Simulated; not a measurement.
# YSiPt, PBE with spin-orbit coupling: a self-consistent calculation at fixed positions

Program: an electronic-structure code (development build), plane waves with its own PAW datasets. The cell is a known structure type with other elements put in, at an estimated volume. It was generated, and needn't be a real material.

## Input

Lengths are in Å, energies in eV and positions fractional. Keys for the starting density, mixing and convergence are left out.

```yaml
crystal:
  lattice:
    - [0.0, 3.048757, 3.048757]
    - [3.048757, 0.0, 3.048757]
    - [3.048757, 3.048757, 0.0]
  atoms:
    - { symbol: "Y", position: [0.5, 0.5, 0.5] }
    - { symbol: Si, position: [0.0, 0.0, 0.0] }
    - { symbol: Pt, position: [0.25, 0.25, 0.25] }
kpoints:
  mp_grid: { grid: [5, 5, 5], shift: [0.0, 0.0, 0.0] }
magnetization:
  noncollinear: true
  spin_orbit: true
scf:
  occupations: { method: methfessel_paxton, width: 0.0638 }
hamiltonian:
  pseudopotentials: { kind: paw_fr }
  xc: pbe
basis:
  ecutwfc: 420
```

## Result

- Free energy: -17044.9924 eV per cell, -5681.6641 eV per atom (its zero depends on the PAW datasets)
- Energy extrapolated to zero smearing: -17044.9921 eV per cell
- Valence electrons: 33
- k-points at the start of the run: 10
- Spin: spinor wavefunctions, with every site's spin moment under 0.01 μB

Electrons near each atom are the smooth valence density's integral over a sphere (radii in Å: Y 1.40, Si 1.40, Pt 1.40). The spheres may overlap, only waves up to 11 Å⁻¹ are summed, and the values aren't ionic charges.

| Atom | Electrons |
|---|---|
| Y 1 | 9.29 |
| Si 2 | 3.41 |
| Pt 3 | 17.37 |

Long-wave Fourier components of the smooth valence density, as the integral over the cell of the density times exp(-iG·r), in electrons:

| h k l | d, Å | Re | Im |
|---|---|---|---|
| 0 0 1 | 3.520 | -4.69 | -12.4 |
| 0 1 0 | 3.520 | -4.69 | -12.4 |
| 1 0 0 | 3.520 | -4.69 | -12.4 |
| 1 1 1 | 3.520 | -4.69 | 12.4 |
| 0 1 1 | 3.049 | -4.51 | 0.00 |
| 1 0 1 | 3.049 | -4.51 | 0.00 |
| 1 1 0 | 3.049 | -4.51 | 0.00 |
| 0 1 -1 | 2.156 | 10.6 | 0.00 |
| 1 0 -1 | 2.156 | 10.6 | 0.00 |
| 1 1 2 | 2.156 | 10.6 | 0.00 |
| 1 -1 0 | 2.156 | 10.6 | 0.00 |
| 1 2 1 | 2.156 | 10.6 | 0.00 |
| 2 1 1 | 2.156 | 10.6 | 0.00 |
| 0 1 2 | 1.839 | -2.45 | 5.31 |

This state isn't known to be the ground state.
